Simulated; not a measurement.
# Au4Tm4Sn4, PBE: a self-consistent calculation at fixed positions

Program: an electronic-structure code (development build), plane waves with its own PAW datasets. The cell is a slab in vacuum. It was generated, and needn't be a real material.

## Input

Lengths are in Å, energies in eV and positions fractional. Keys for the starting density, mixing and convergence are left out.

```yaml
crystal:
  lattice:
    - [5.019184, 0.0, 0.0]
    - [2.440196, 3.971174, 0.0]
    - [0.0, 0.0, 23.510436]
  atoms:
    - { symbol: Au, position: [0.396083, 0.376741, 0.074659] }
    - { symbol: Au, position: [0.789633, 0.613823, 0.236169] }
    - { symbol: Au, position: [0.11665, 0.840686, 0.378647] }
    - { symbol: Au, position: [0.430567, 0.197058, 0.546991] }
    - { symbol: Tm, position: [0.744532, 0.754442, 0.1171] }
    - { symbol: Tm, position: [0.151932, 0.974499, 0.275805] }
    - { symbol: Tm, position: [0.496771, 0.194199, 0.415797] }
    - { symbol: Tm, position: [0.85054, 0.421789, 0.576998] }
    - { symbol: Sn, position: [0.104115, 0.076194, 0.040456] }
    - { symbol: Sn, position: [0.386051, 0.370402, 0.193077] }
    - { symbol: Sn, position: [0.795414, 0.58323, 0.34697] }
    - { symbol: Sn, position: [0.1753, 0.852291, 0.504751] }
kpoints:
  mp_grid: { grid: [4, 5, 1], shift: [0.5, 0.0, 0.0] }
magnetization:
  spin_polarized: false
scf:
  occupations: { method: fermi_dirac }
  lower_state_search: "off"
hamiltonian:
  pseudopotentials: { kind: paw }
  xc: pbe
basis:
  ecutwfc: 420
```

## Result

- Free energy: -128343.4674 eV per cell, -10695.2890 eV per atom (its zero depends on the PAW datasets)
- Energy extrapolated to zero smearing: -128342.6490 eV per cell
- Valence electrons: 224
- k-points at the start of the run: 10
- Spin: not polarised

Electrons near each atom are the smooth valence density's integral over a sphere (radii in Å: Au 1.40, Tm 1.40, Sn 1.40). The spheres may overlap, only waves up to 11 Å⁻¹ are summed, and the values aren't ionic charges.

| Atom | Electrons |
|---|---|
| Au 1 | 17.98 |
| Au 2 | 18.06 |
| Au 3 | 18.16 |
| Au 4 | 18.00 |
| Tm 5 | 20.96 |
| Tm 6 | 21.09 |
| Tm 7 | 20.94 |
| Tm 8 | 20.96 |
| Sn 9 | 12.19 |
| Sn 10 | 12.33 |
| Sn 11 | 12.51 |
| Sn 12 | 12.33 |

Long-wave Fourier components of the smooth valence density, as its integral over the cell times exp(-iG·r), in electrons:

| h k l | d, Å | Re | Im |
|---|---|---|---|
| 0 0 1 | 23.510 | -43.3 | -101 |
| 0 0 2 | 11.755 | 24.0 | -27.3 |
| 0 0 3 | 7.837 | -8.63 | -3.14 |
| 0 0 4 | 5.878 | -10.4 | -49.5 |
| 0 0 5 | 4.702 | 9.34 | 4.80 |
| 1 0 0 | 4.276 | -0.17 | -5.35 |
| 1 1 0 | 4.209 | -13.3 | -1.50 |
| 1 0 1 | 4.207 | -6.20 | 2.22 |
| 1 0 -1 | 4.207 | 1.47 | 7.34 |
| 1 1 1 | 4.144 | -5.61 | 8.17 |
| 1 1 -1 | 4.144 | -12.2 | -1.86 |
| 1 0 2 | 4.019 | 2.53 | -3.55 |
| 1 0 -2 | 4.019 | -36.8 | -22.5 |
| 0 1 0 | 3.971 | -0.63 | -5.50 |

This state isn't known to be the ground state.
